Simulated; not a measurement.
# O4BrAgBi2, r2SCAN: a self-consistent calculation at fixed positions

Program: an electronic-structure code (development build), plane waves with its own PAW datasets. The cell is a known structure type with other elements put in, at an estimated volume. It was generated, and needn't be a real material.

## Input

Lengths are in Å, energies in eV and positions fractional. Keys for the starting density, mixing and convergence are left out.

```yaml
crystal:
  lattice:
    - [3.776228, 0.0, 0.0]
    - [0.0, 3.776228, 0.0]
    - [0.0, 0.0, 8.890488]
  atoms:
    - { symbol: O, position: [0.5, 0.0, 0.847] }
    - { symbol: O, position: [0.0, 0.5, 0.847] }
    - { symbol: O, position: [0.5, 0.0, 0.153] }
    - { symbol: O, position: [0.0, 0.5, 0.153] }
    - { symbol: Br, position: [0.0, 0.0, 0.5] }
    - { symbol: Ag, position: [0.0, 0.0, 0.0] }
    - { symbol: Bi, position: [0.5, 0.5, 0.7265] }
    - { symbol: Bi, position: [0.5, 0.5, 0.2735] }
kpoints:
  mp_grid: { grid: [5, 5, 2], shift: [0.0, 0.0, 0.0] }
magnetization:
  spin_polarized: false
scf:
  occupations: { method: fermi_dirac, width: 0.0123 }
  lower_state_search: "off"
hamiltonian:
  pseudopotentials: { kind: paw }
  xc: r2scan
basis:
  ecutwfc: 500
```

## Result

- Free energy: -37488.5661 eV per cell, -4686.0708 eV per atom (its zero depends on the PAW datasets)
- Energy extrapolated to zero smearing: -37488.5629 eV per cell
- Valence electrons: 80
- k-points at the start of the run: 12
- Spin: not polarised

Electrons near each atom are the smooth valence density's integral over a sphere (radii in Å: O 0.95, Br 1.40, Ag 1.40, Bi 1.40). The spheres may overlap, only waves up to 11 Å⁻¹ are summed, and the values aren't ionic charges.

| Atom | Electrons |
|---|---|
| O 1 | 5.66 |
| O 2 | 5.66 |
| O 3 | 5.66 |
| O 4 | 5.66 |
| Br 5 | 6.15 |
| Ag 6 | 17.90 |
| Bi 7 | 12.86 |
| Bi 8 | 12.86 |

Long-wave Fourier components of the smooth valence density, as its integral over the cell times exp(-iG·r), in electrons:

| h k l | d, Å | Re | Im |
|---|---|---|---|
| 0 0 1 | 8.890 | 20.9 | 0.00 |
| 0 0 2 | 4.445 | -7.50 | 0.00 |
| 0 1 0 | 3.776 | -0.72 | 0.00 |
| 1 0 0 | 3.776 | -0.72 | 0.00 |
| 0 1 1 | 3.476 | 12.9 | 0.00 |
| 0 1 -1 | 3.476 | 12.9 | 0.00 |
| 1 0 1 | 3.476 | 12.9 | 0.00 |
| 1 0 -1 | 3.476 | 12.9 | 0.00 |
| 0 0 3 | 2.963 | -0.69 | 0.00 |
| 0 1 2 | 2.878 | 29.2 | 0.00 |
| 0 1 -2 | 2.878 | 29.2 | 0.00 |
| 1 0 2 | 2.878 | 29.2 | 0.00 |
| 1 0 -2 | 2.878 | 29.2 | 0.00 |
| 1 1 0 | 2.670 | 11.0 | 0.00 |

This state isn't known to be the ground state.
